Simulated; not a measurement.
# Zr4B2, r2SCAN: a self-consistent calculation at fixed positions

Program: an electronic-structure code (development build), plane waves with its own PAW datasets. The cell is a known structure type with other elements put in, then strained and with its atoms displaced. It was generated, and needn't be a real material.

## Input

Lengths are in Å, energies in eV and positions fractional. Keys for the starting density, mixing and convergence are left out.

```yaml
crystal:
  lattice:
    - [0.027076, -0.131306, 4.791603]
    - [3.15767, -3.179679, 2.494703]
    - [3.193735, 3.242821, -2.460887]
  atoms:
    - { symbol: Zr, position: [0.655752, 0.491298, 0.805748] }
    - { symbol: Zr, position: [0.150651, 0.183343, 0.484362] }
    - { symbol: Zr, position: [0.335258, 0.507948, 0.182344] }
    - { symbol: Zr, position: [0.857542, 0.811747, 0.497266] }
    - { symbol: B, position: [0.244836, 0.006117, 0.991038] }
    - { symbol: B, position: [0.74711, 0.992541, 0.989461] }
kpoints:
  mp_grid: { grid: [5, 4, 4], shift: [0.0, 0.0, 0.0] }
magnetization:
  spin_polarized: false
scf:
  occupations: { method: gaussian, width: 0.0179 }
  lower_state_search: "off"
hamiltonian:
  pseudopotentials: { kind: paw }
  xc: r2scan
basis:
  ecutwfc: 500
```

## Result

- Free energy: -17094.3661 eV per cell, -2849.0610 eV per atom (its zero depends on the PAW datasets)
- Energy extrapolated to zero smearing: -17094.3653 eV per cell
- Valence electrons: 54
- k-points at the start of the run: 42
- Spin: not polarised

Electrons near each atom are the smooth valence density's integral over a sphere (radii in Å: Zr 1.40, B 1.15). The spheres may overlap, only waves up to 11 Å⁻¹ are summed, and the values aren't ionic charges.

| Atom | Electrons |
|---|---|
| Zr 1 | 10.24 |
| Zr 2 | 10.24 |
| Zr 3 | 10.24 |
| Zr 4 | 10.25 |
| B 5 | 2.63 |
| B 6 | 2.63 |

Long-wave Fourier components of the smooth valence density, as its integral over the cell times exp(-iG·r), in electrons:

| h k l | d, Å | Re | Im |
|---|---|---|---|
| 0 0 1 | 4.513 | -6.31 | -0.48 |
| 0 1 0 | 4.421 | -6.00 | 0.08 |
| 1 1 -1 | 3.910 | -0.26 | -0.50 |
| 1 1 0 | 3.844 | 1.14 | 0.34 |
| 1 0 -1 | 3.801 | 0.20 | 0.64 |
| 1 0 0 | 3.713 | 1.08 | -0.45 |
| 0 1 1 | 3.175 | -6.54 | -0.36 |
| 0 1 -1 | 3.142 | -6.78 | 0.20 |
| 1 1 -2 | 2.489 | -14.2 | 1.05 |
| 1 2 -1 | 2.470 | 13.2 | -0.49 |
| 1 0 -2 | 2.469 | 13.7 | -1.10 |
| 1 2 0 | 2.461 | -14.7 | -0.23 |
| 1 1 1 | 2.439 | 12.7 | 0.78 |
| 1 0 1 | 2.397 | -14.0 | -0.74 |

This state isn't known to be the ground state.
